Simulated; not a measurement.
# Bi2Ag2K4, r2SCAN: a self-consistent calculation at fixed positions

Program: an electronic-structure code (development build), plane waves with its own PAW datasets. The cell is strained, with displaced atoms. It was generated, and needn't be a real material.

## Input

Lengths are in Å, energies in eV and positions fractional. Keys for the starting density, mixing and convergence are left out.

```yaml
crystal:
  lattice:
    - [5.36683, 4.258749, 0.000125]
    - [5.366793, -4.258702, 1.3e-05]
    - [-8.3e-05, -8.5e-05, -6.434099]
  atoms:
    - { symbol: Bi, position: [0.211941, 0.787062, 0.764948] }
    - { symbol: Bi, position: [0.766128, 0.204154, 0.240872] }
    - { symbol: Ag, position: [0.505913, 0.522016, 0.012994] }
    - { symbol: Ag, position: [0.500536, 0.476096, 0.489152] }
    - { symbol: K, position: [0.683512, 0.991739, 0.772516] }
    - { symbol: K, position: [0.30867, 0.013041, 0.225081] }
    - { symbol: K, position: [0.976428, 0.68548, 0.259831] }
    - { symbol: K, position: [0.998327, 0.355877, 0.771575] }
kpoints:
  mp_grid: { grid: [3, 3, 3], shift: [0.0, 0.0, 0.5] }
magnetization:
  spin_polarized: false
scf:
  occupations: { method: gaussian, width: 0.2392 }
  lower_state_search: "off"
hamiltonian:
  pseudopotentials: { kind: paw }
  xc: r2scan
basis:
  ecutwfc: 500
```

## Result

- Free energy: -46202.9374 eV per cell, -5775.3672 eV per atom (its zero depends on the PAW datasets)
- Energy extrapolated to zero smearing: -46202.9374 eV per cell
- Valence electrons: 104
- k-points at the start of the run: 14
- Spin: not polarised

Electrons near each atom are the smooth valence density's integral over a sphere (radii in Å: Bi 1.40, Ag 1.40, K 1.40). The spheres may overlap, only waves up to 11 Å⁻¹ are summed, and the values aren't ionic charges.

| Atom | Electrons |
|---|---|
| Bi 1 | 12.91 |
| Bi 2 | 12.95 |
| Ag 3 | 17.98 |
| Ag 4 | 17.96 |
| K 5 | 7.84 |
| K 6 | 7.84 |
| K 7 | 7.83 |
| K 8 | 7.83 |

Long-wave Fourier components of the smooth valence density, as the integral over the cell of the density times exp(-iG·r), in electrons:

| h k l | d, Å | Re | Im |
|---|---|---|---|
| 1 0 0 | 6.672 | -21.0 | 2.05 |
| 0 1 0 | 6.672 | -20.1 | 0.77 |
| 0 0 1 | 6.434 | 4.76 | -2.64 |
| 1 1 0 | 5.367 | 42.5 | 2.20 |
| 1 0 -1 | 4.631 | -10.9 | -3.62 |
| 0 1 1 | 4.631 | -9.39 | 4.16 |
| 0 1 -1 | 4.631 | 13.4 | 3.55 |
| 1 0 1 | 4.631 | 11.1 | 3.62 |
| 1 -1 0 | 4.259 | 0.94 | -2.97 |
| 1 1 -1 | 4.121 | -0.58 | -3.12 |
| 1 1 1 | 4.121 | 1.28 | -8.50 |
| 1 -1 -1 | 3.551 | 10.8 | 8.50 |
| 1 -1 1 | 3.551 | -15.1 | -0.06 |
| 2 0 0 | 3.336 | 13.8 | -2.05 |

This state isn't known to be the ground state.
